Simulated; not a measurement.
# TmS, r2SCAN +U: a self-consistent calculation at fixed positions

Program: an electronic-structure code (development build), plane waves with its own PAW datasets. The cell is a known structure type with other elements put in, at an estimated volume. It was generated, and needn't be a real material.

## Input

Lengths are in Å, energies in eV and positions fractional. Keys for the starting density, mixing and convergence are left out.

```yaml
crystal:
  lattice:
    - [0.0, 2.767331, 2.767331]
    - [2.767331, 0.0, 2.767331]
    - [2.767331, 2.767331, 0.0]
  atoms:
    - { symbol: Tm, position: [0.0, 0.0, 0.0] }
    - { symbol: S, position: [0.5, 0.5, 0.5] }
kpoints:
  mp_grid: { grid: [6, 6, 6], shift: [0.0, 0.0, 0.0] }
magnetization:
  spin_polarized: false
scf:
  occupations: { method: gaussian, width: 0.04 }
hamiltonian:
  pseudopotentials: { kind: paw }
  xc: r2scan
  hubbard:
    projectors: all-electron-ortho-atomic
    sites: [{ species: Tm, l: f, u_eff: 2.56 }]
basis:
  ecutwfc: 500
```

## Result

- Free energy: -13831.6847 eV per cell, -6915.8424 eV per atom (its zero depends on the PAW datasets)
- Energy extrapolated to zero smearing: -13831.6790 eV per cell
- Valence electrons: 29
- k-points at the start of the run: 112 (the crystal's symmetry wasn't imposed)
- Spin: not polarised

Electrons near each atom are the smooth valence density's integral over a sphere (radii in Å: Tm 1.40, S 1.32). The spheres may overlap, only waves up to 11 Å⁻¹ are summed, and the values aren't ionic charges.

| Atom | Electrons |
|---|---|
| Tm 1 | 20.94 |
| S 2 | 5.51 |

Eigenvalues of the Hubbard occupation matrices (for one spin):

- Tm 1 4f: 0.42 0.99 0.99 0.99 0.99 1.00 1.00

Long-wave Fourier components of the smooth valence density, as its integral over the cell times exp(-iG·r), in electrons:

| h k l | d, Å | Re | Im |
|---|---|---|---|
| 0 0 1 | 3.195 | 13.4 | 0.00 |
| 0 1 0 | 3.195 | 13.4 | 0.00 |
| 1 0 0 | 3.195 | 13.4 | 0.00 |
| 1 1 1 | 3.195 | 13.4 | 0.00 |
| 0 1 1 | 2.767 | 17.4 | 0.00 |
| 1 0 1 | 2.767 | 17.4 | 0.00 |
| 1 1 0 | 2.767 | 17.4 | 0.00 |
| 1 2 1 | 1.957 | 12.1 | 0.00 |
| 2 1 1 | 1.957 | 12.1 | 0.00 |
| 0 1 -1 | 1.957 | 12.1 | 0.00 |
| 1 0 -1 | 1.957 | 12.2 | 0.00 |
| 1 1 2 | 1.957 | 12.1 | 0.00 |
| 1 -1 0 | 1.957 | 12.1 | 0.00 |
| 0 1 2 | 1.669 | 9.40 | 0.00 |

This state isn't known to be the ground state.
